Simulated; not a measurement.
# Pt3S4Cs2, r2SCAN: a self-consistent calculation at fixed positions

Program: an electronic-structure code (development build), plane waves with its own PAW datasets. The cell matches entry 1537353 of the Crystallography Open Database, at 0.996 times its volume per atom.

## Input

Lengths are in Å, energies in eV and positions fractional. Keys for the starting density, mixing and convergence are left out.

```yaml
crystal:
  lattice:
    - [-5.422233, 0.0, 3.19043]
    - [5.422233, 0.0, 3.19043]
    - [0.0, 6.790274, 3.19043]
  atoms:
    - { symbol: Pt, position: [0.0, 0.0, 0.0] }
    - { symbol: S, position: [0.719, 0.049, 0.232] }
    - { symbol: S, position: [0.281, 0.951, 0.768] }
    - { symbol: S, position: [0.951, 0.281, 0.768] }
    - { symbol: S, position: [0.049, 0.719, 0.232] }
    - { symbol: Pt, position: [0.0, 0.5, 0.0] }
    - { symbol: Pt, position: [0.5, 0.0, 0.0] }
    - { symbol: Cs, position: [0.658, 0.658, 0.684] }
    - { symbol: Cs, position: [0.342, 0.342, 0.316] }
kpoints:
  mp_grid: { grid: [4, 4, 3], shift: [0.0, 0.0, 0.0] }
magnetization:
  spin_polarized: false
scf:
  occupations: { method: cold, width: 0.1595 }
  lower_state_search: "off"
hamiltonian:
  pseudopotentials: { kind: paw }
  xc: r2scan
basis:
  ecutwfc: 500
```

## Result

- Free energy: -52613.1846 eV per cell, -5845.9094 eV per atom (its zero depends on the PAW datasets)
- Energy extrapolated to zero smearing: -52613.1846 eV per cell
- Valence electrons: 96
- k-points at the start of the run: 17
- Spin: not polarised

Electrons near each atom are the smooth valence density's integral over a sphere (radii in Å: Pt 1.40, S 1.32, Cs 1.40). The spheres may overlap, only waves up to 11 Å⁻¹ are summed, and the values aren't ionic charges.

| Atom | Electrons |
|---|---|
| Pt 1 | 17.15 |
| S 2 | 5.43 |
| S 3 | 5.43 |
| S 4 | 5.43 |
| S 5 | 5.43 |
| Pt 6 | 17.05 |
| Pt 7 | 17.05 |
| Cs 8 | 6.69 |
| Cs 9 | 6.69 |

Long-wave Fourier components of the smooth valence density, as its integral over the cell times exp(-iG·r), in electrons:

| h k l | d, Å | Re | Im |
|---|---|---|---|
| 0 0 1 | 6.790 | 45.3 | 0.00 |
| 1 -1 0 | 5.422 | -12.0 | 0.00 |
| 1 0 0 | 5.097 | 15.4 | 0.00 |
| 0 1 0 | 5.097 | 15.4 | 0.00 |
| 0 1 1 | 5.097 | 15.4 | 0.00 |
| 1 0 1 | 5.097 | 15.4 | 0.00 |
| 1 -1 -1 | 4.237 | -18.5 | 0.00 |
| 1 -1 1 | 4.237 | -18.5 | 0.00 |
| 0 1 2 | 3.495 | 16.0 | 0.00 |
| 0 1 -1 | 3.495 | 16.0 | 0.00 |
| 1 0 -1 | 3.495 | 16.0 | 0.00 |
| 1 0 2 | 3.495 | 16.0 | 0.00 |
| 0 0 2 | 3.395 | 18.9 | 0.00 |
| 1 1 1 | 3.190 | 6.52 | 0.00 |

This state isn't known to be the ground state.
